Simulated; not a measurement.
# B2La2N2Pt2, a composed functional: a self-consistent calculation at fixed positions

Program: an electronic-structure code (development build), plane waves with its own PAW datasets. The cell is a known structure type with other elements put in, then strained and with its atoms displaced. It was generated, and needn't be a real material.

## Input

Lengths are in Å, energies in eV and positions fractional. Keys for the starting density, mixing and convergence are left out.

```yaml
crystal:
  lattice:
    - [3.802182, -0.016106, 0.025596]
    - [-0.016106, 3.92525, -0.063396]
    - [0.052428, -0.129852, 8.166]
  atoms:
    - { symbol: B, position: [0.723205, 0.745698, 0.441434] }
    - { symbol: B, position: [0.259549, 0.231167, 0.571798] }
    - { symbol: La, position: [0.260263, 0.236812, 0.178235] }
    - { symbol: La, position: [0.745018, 0.748632, 0.831902] }
    - { symbol: "N", position: [0.730439, 0.743164, 0.172661] }
    - { symbol: "N", position: [0.243198, 0.286981, 0.84164] }
    - { symbol: Pt, position: [0.762625, 0.207616, 0.488621] }
    - { symbol: Pt, position: [0.263073, 0.751636, 0.484058] }
kpoints:
  mp_grid: { grid: [5, 5, 3], shift: [0.0, 0.5, 0.5] }
magnetization:
  spin_polarized: false
scf:
  occupations: { method: methfessel_paxton, width: 0.0801 }
  lower_state_search: "off"
hamiltonian:
  pseudopotentials: { kind: paw }
  xc: { exchange: { pbe: 0.15, rpbe: 0.85 }, correlation: lyp }
basis:
  ecutwfc: 420
```

## Result

- Free energy: -38632.3332 eV per cell, -4829.0417 eV per atom (its zero depends on the PAW datasets)
- Energy extrapolated to zero smearing: -38632.3330 eV per cell
- Valence electrons: 74
- k-points at the start of the run: 38
- Spin: not polarised

Electrons near each atom are the smooth valence density's integral over a sphere (radii in Å: B 1.15, La 1.40, N 1.02, Pt 1.40). The spheres may overlap, only waves up to 11 Å⁻¹ are summed, and the values aren't ionic charges.

| Atom | Electrons |
|---|---|
| B 1 | 4.15 |
| B 2 | 3.40 |
| La 3 | 8.23 |
| La 4 | 8.18 |
| N 5 | 4.65 |
| N 6 | 4.65 |
| Pt 7 | 17.95 |
| Pt 8 | 17.99 |

Long-wave Fourier components of the smooth valence density, as its integral over the cell times exp(-iG·r), in electrons:

| h k l | d, Å | Re | Im |
|---|---|---|---|
| 0 0 1 | 8.162 | -24.6 | -3.17 |
| 0 0 2 | 4.081 | 18.2 | 5.18 |
| 0 1 0 | 3.924 | 3.09 | 0.62 |
| 1 0 0 | 3.802 | -1.35 | -0.02 |
| 0 1 -1 | 3.581 | -3.26 | 0.75 |
| 0 1 1 | 3.493 | -4.56 | -1.63 |
| 1 0 1 | 3.464 | -1.21 | 0.68 |
| 1 0 -1 | 3.429 | 1.25 | -0.93 |
| 0 1 -2 | 2.875 | 5.89 | 0.87 |
| 1 0 2 | 2.800 | -1.16 | 0.56 |
| 0 1 2 | 2.784 | 0.58 | -0.32 |
| 1 0 -2 | 2.764 | 1.27 | -0.30 |
| 1 -1 0 | 2.741 | -3.84 | 4.84 |
| 0 0 3 | 2.721 | -33.0 | -3.39 |

This state isn't known to be the ground state.
